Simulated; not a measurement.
# Cs2InKF6, PBE: a self-consistent calculation at fixed positions

Program: an electronic-structure code (development build), plane waves with its own PAW datasets. The cell is a crystal's, with a point defect. It was generated, and needn't be a real material.

## Input

Lengths are in Å, energies in eV and positions fractional. Keys for the starting density, mixing and convergence are left out.

```yaml
crystal:
  lattice:
    - [-0.118459, 4.759697, 4.768275]
    - [4.463915, 0.063468, 4.586348]
    - [4.562976, 4.676831, -0.035593]
  atoms:
    - { symbol: Cs, position: [0.259108, 0.256998, 0.24789] }
    - { symbol: Cs, position: [0.730676, 0.734401, 0.745804] }
    - { symbol: In, position: [0.976905, 0.031692, 0.988116] }
    - { symbol: K, position: [0.512337, 0.494655, 0.50035] }
    - { symbol: F, position: [0.788085, 0.267187, 0.198681] }
    - { symbol: F, position: [0.256176, 0.758176, 0.210024] }
    - { symbol: F, position: [0.182012, 0.778902, 0.790011] }
    - { symbol: F, position: [0.758803, 0.247993, 0.781098] }
    - { symbol: F, position: [0.199423, 0.209696, 0.806252] }
    - { symbol: F, position: [0.762018, 0.763915, 0.23296] }
kpoints:
  mp_grid: { grid: [3, 4, 4], shift: [0.0, 0.0, 0.5] }
magnetization:
  spin_polarized: false
scf:
  occupations: { method: fermi_dirac }
  lower_state_search: "off"
hamiltonian:
  pseudopotentials: { kind: paw }
  xc: pbe
basis:
  ecutwfc: 420
```

## Result

- Free energy: -23337.2614 eV per cell, -2333.7261 eV per atom (its zero depends on the PAW datasets)
- Energy extrapolated to zero smearing: -23337.2614 eV per cell
- Valence electrons: 82
- k-points at the start of the run: 24
- Spin: not polarised

Electrons near each atom are the smooth valence density's integral over a sphere (radii in Å: Cs 1.40, In 1.40, K 1.40, F 0.96). The spheres may overlap, only waves up to 11 Å⁻¹ are summed, and the values aren't ionic charges.

| Atom | Electrons |
|---|---|
| Cs 1 | 6.69 |
| Cs 2 | 6.69 |
| In 3 | 11.87 |
| K 4 | 7.92 |
| F 5 | 6.72 |
| F 6 | 6.66 |
| F 7 | 6.70 |
| F 8 | 6.74 |
| F 9 | 6.76 |
| F 10 | 6.67 |

Long-wave Fourier components of the smooth valence density, as its integral over the cell times exp(-iG·r), in electrons:

| h k l | d, Å | Re | Im |
|---|---|---|---|
| 1 0 0 | 5.516 | 9.06 | 2.70 |
| 0 0 1 | 5.390 | 12.8 | 0.55 |
| 1 1 1 | 5.330 | 9.48 | 0.73 |
| 0 1 0 | 5.237 | 5.23 | -2.04 |
| 1 1 0 | 4.689 | 19.2 | -5.41 |
| 1 0 1 | 4.685 | 18.6 | 2.92 |
| 0 1 1 | 4.569 | 19.0 | -0.56 |
| 2 1 1 | 3.367 | 9.39 | 1.08 |
| 1 0 -1 | 3.352 | 12.6 | -3.75 |
| 1 -1 0 | 3.276 | 9.53 | 0.34 |
| 1 1 2 | 3.266 | 10.1 | 0.57 |
| 0 1 -1 | 3.264 | 9.56 | -5.56 |
| 1 2 1 | 3.199 | 8.88 | -1.36 |
| 2 1 0 | 2.884 | 4.41 | -0.20 |

This state isn't known to be the ground state.
